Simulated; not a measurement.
# Bi2K2F12, PBE: a self-consistent calculation at fixed positions

Program: an electronic-structure code (development build), plane waves with its own PAW datasets. The cell is strained, with displaced atoms. It was generated, and needn't be a real material.

## Input

Lengths are in Å, energies in eV and positions fractional. Keys for the starting density, mixing and convergence are left out.

```yaml
crystal:
  lattice:
    - [5.372452, 0.031539, -0.051537]
    - [0.031539, 5.508075, -0.011208]
    - [-0.098891, -0.021505, 10.276764]
  atoms:
    - { symbol: Bi, position: [0.979665, 0.027761, 0.255253] }
    - { symbol: Bi, position: [0.063922, 0.0064, 0.745624] }
    - { symbol: K, position: [0.537659, 0.457071, 0.999528] }
    - { symbol: K, position: [0.485188, 0.487048, 0.507997] }
    - { symbol: F, position: [0.258075, 0.690174, 0.264669] }
    - { symbol: F, position: [0.707842, 0.726965, 0.759213] }
    - { symbol: F, position: [0.762115, 0.259501, 0.251038] }
    - { symbol: F, position: [0.287643, 0.287973, 0.755524] }
    - { symbol: F, position: [0.250574, 0.137893, 0.10701] }
    - { symbol: F, position: [0.164756, 0.74074, 0.895846] }
    - { symbol: F, position: [0.72102, 0.853297, 0.099794] }
    - { symbol: F, position: [0.891637, 0.238211, 0.877513] }
    - { symbol: F, position: [0.698315, 0.16022, 0.600814] }
    - { symbol: F, position: [0.821268, 0.719152, 0.38] }
    - { symbol: F, position: [0.294769, 0.86698, 0.608957] }
    - { symbol: F, position: [0.122039, 0.258947, 0.385543] }
kpoints:
  mp_grid: { grid: [4, 3, 2], shift: [0.0, 0.5, 0.5] }
magnetization:
  spin_polarized: false
scf:
  occupations: { method: fermi_dirac }
  lower_state_search: "off"
hamiltonian:
  pseudopotentials: { kind: paw }
  xc: pbe
basis:
  ecutwfc: 420
```

## Result

- Free energy: -37564.9571 eV per cell, -2347.8098 eV per atom (its zero depends on the PAW datasets)
- Energy extrapolated to zero smearing: -37564.9157 eV per cell
- Valence electrons: 132
- k-points at the start of the run: 12
- Spin: not polarised

Electrons near each atom are the smooth valence density's integral over a sphere (radii in Å: Bi 1.40, K 1.40, F 0.96). The spheres may overlap, only waves up to 11 Å⁻¹ are summed, and the values aren't ionic charges.

| Atom | Electrons |
|---|---|
| Bi 1 | 13.29 |
| Bi 2 | 12.74 |
| K 3 | 7.82 |
| K 4 | 7.87 |
| F 5 | 6.53 |
| F 6 | 6.52 |
| F 7 | 6.88 |
| F 8 | 6.68 |
| F 9 | 6.60 |
| F 10 | 6.59 |
| F 11 | 6.58 |
| F 12 | 6.64 |
| F 13 | 6.56 |
| F 14 | 6.58 |
| F 15 | 6.64 |
| F 16 | 6.69 |

Long-wave Fourier components of the smooth valence density, as its integral over the cell times exp(-iG·r), in electrons:

| h k l | d, Å | Re | Im |
|---|---|---|---|
| 0 0 1 | 10.275 | -0.54 | 0.31 |
| 0 1 0 | 5.508 | 18.2 | -5.62 |
| 1 0 0 | 5.371 | 15.6 | -2.28 |
| 0 0 2 | 5.138 | -24.3 | 2.54 |
| 0 1 -1 | 4.862 | 2.28 | -0.94 |
| 0 1 1 | 4.846 | 0.23 | 1.37 |
| 1 0 -1 | 4.798 | -4.87 | 6.14 |
| 1 0 1 | 4.723 | 9.22 | -5.07 |
| 1 1 0 | 3.868 | 26.7 | -6.94 |
| 1 -1 0 | 3.824 | 27.1 | 2.43 |
| 0 1 -2 | 3.764 | -20.4 | 16.8 |
| 0 1 2 | 3.749 | -23.1 | -14.7 |
| 1 0 -2 | 3.749 | -26.2 | -16.7 |
| 1 0 2 | 3.678 | -26.0 | 22.3 |

This state isn't known to be the ground state.
